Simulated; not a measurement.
# GdN, PBE: a self-consistent calculation at fixed positions

Program: an electronic-structure code (development build), plane waves with its own PAW datasets. The cell is a slab in vacuum. It was generated, and needn't be a real material.

## Input

Lengths are in Å, energies in eV and positions fractional. Keys for the starting density, mixing and convergence are left out.

```yaml
crystal:
  lattice:
    - [3.483336, 0.0, 0.0]
    - [1.812374, -3.046105, 0.0]
    - [0.0, 0.0, 12.218408]
  atoms:
    - { symbol: Gd, position: [0.154236, 0.081169, 0.060477] }
    - { symbol: "N", position: [0.75942, 0.745466, 0.172105] }
kpoints:
  mp_grid: { grid: [6, 6, 1], shift: [0.0, 0.5, 0.0] }
magnetization:
  spin_polarized: false
scf:
  occupations: { method: fermi_dirac }
  lower_state_search: "off"
hamiltonian:
  pseudopotentials: { kind: paw }
  xc: pbe
basis:
  ecutwfc: 420
```

## Result

- Free energy: -9708.1819 eV per cell, -4854.0910 eV per atom (its zero depends on the PAW datasets)
- Energy extrapolated to zero smearing: -9707.8043 eV per cell
- Valence electrons: 23
- k-points at the start of the run: 18
- Spin: not polarised

Electrons near each atom are the smooth valence density's integral over a sphere (radii in Å: Gd 1.40, N 1.02). The spheres may overlap, only waves up to 11 Å⁻¹ are summed, and the values aren't ionic charges.

| Atom | Electrons |
|---|---|
| Gd 1 | 15.93 |
| N 2 | 4.48 |

Long-wave Fourier components of the smooth valence density, as its integral over the cell times exp(-iG·r), in electrons:

| h k l | d, Å | Re | Im |
|---|---|---|---|
| 0 0 1 | 12.218 | 18.2 | -10.9 |
| 0 0 2 | 6.109 | 8.45 | -14.5 |
| 0 0 3 | 4.073 | 1.40 | -11.5 |
| 0 0 4 | 3.055 | -0.73 | -7.73 |
| 1 1 0 | 3.054 | -2.48 | -10.5 |
| 0 1 0 | 3.046 | 9.16 | -1.74 |
| 1 0 0 | 2.994 | 6.10 | -5.23 |
| 1 1 1 | 2.963 | -4.48 | -6.98 |
| 1 1 -1 | 2.963 | 3.02 | -12.2 |
| 0 1 1 | 2.956 | 9.42 | -6.36 |
| 0 1 -1 | 2.956 | 7.31 | 0.18 |
| 1 0 1 | 2.908 | 5.22 | -8.51 |
| 1 0 -1 | 2.908 | 5.71 | -3.95 |
| 1 1 2 | 2.732 | -4.26 | -5.07 |

This state isn't known to be the ground state.
